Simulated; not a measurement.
# ClF3, a composed functional: a self-consistent calculation at fixed positions

Program: an electronic-structure code (development build), plane waves with its own PAW datasets. The system is an isolated atom, molecule or cluster in a periodic box.

## Input

Lengths are in Å, energies in eV and positions fractional. Keys for the starting density, mixing and convergence are left out.

```yaml
crystal:
  lattice:
    - [11.704439, 0.0, 0.0]
    - [0.0, 10.392046, 0.0]
    - [0.0, 0.0, 12.00427]
  atoms:
    - { symbol: Cl, position: [0.482483199, 0.480771186, 0.478476001] }
    - { symbol: F, position: [0.405995792, 0.45726825, 0.395855193] }
    - { symbol: F, position: [0.594004208, 0.54273175, 0.46343722] }
    - { symbol: F, position: [0.434456946, 0.460672697, 0.604144807] }
kpoints:
  mp_grid: { grid: [1, 1, 1], shift: [0, 0, 0] }
magnetization:
  spin_polarized: false
scf:
  occupations: { method: fermi_dirac, width: 0.011 }
hamiltonian:
  pseudopotentials: { kind: paw }
  xc: { exchange: pbe, correlation: pbe, exx: { coeff: 0.265 } }
basis:
  ecutwfc: 420
```

## Result

- Free energy: -3493.7208 eV per cell, -873.4302 eV per atom (its zero depends on the PAW datasets)
- Valence electrons: 28
- k-points at the start of the run: 1
- Spin: not polarised

Electrons near each atom are the smooth valence density's integral over a sphere (radii in Å: Cl 1.28, F 0.96). The spheres may overlap, only waves up to 11 Å⁻¹ are summed, and the values aren't ionic charges.

| Atom | Electrons |
|---|---|
| Cl 1 | 9.83 |
| F 2 | 7.12 |
| F 3 | 6.98 |
| F 4 | 6.82 |

Long-wave Fourier components of the smooth valence density, as its integral over the cell times exp(-iG·r), in electrons:

| h k l | d, Å | Re | Im |
|---|---|---|---|
| 0 0 1 | 12.004 | -24.2 | -2.27 |
| 1 0 0 | 11.704 | -24.3 | -3.49 |
| 0 1 0 | 10.392 | -26.3 | -2.43 |
| 1 0 1 | 8.380 | 21.2 | 3.73 |
| 1 0 -1 | 8.380 | 20.8 | 0.54 |
| 0 1 1 | 7.857 | 23.0 | 3.80 |
| 0 1 -1 | 7.857 | 22.4 | -0.43 |
| 1 1 0 | 7.771 | 20.1 | 5.52 |
| 1 -1 0 | 7.771 | 25.5 | 1.06 |
| 1 1 1 | 6.523 | -17.9 | -4.66 |
| 1 1 -1 | 6.523 | -16.9 | -2.54 |
| 1 -1 1 | 6.523 | -21.9 | -2.34 |
| 1 -1 -1 | 6.523 | -22.1 | 1.47 |
| 0 0 2 | 6.002 | 14.7 | 4.20 |

This state isn't known to be the ground state.
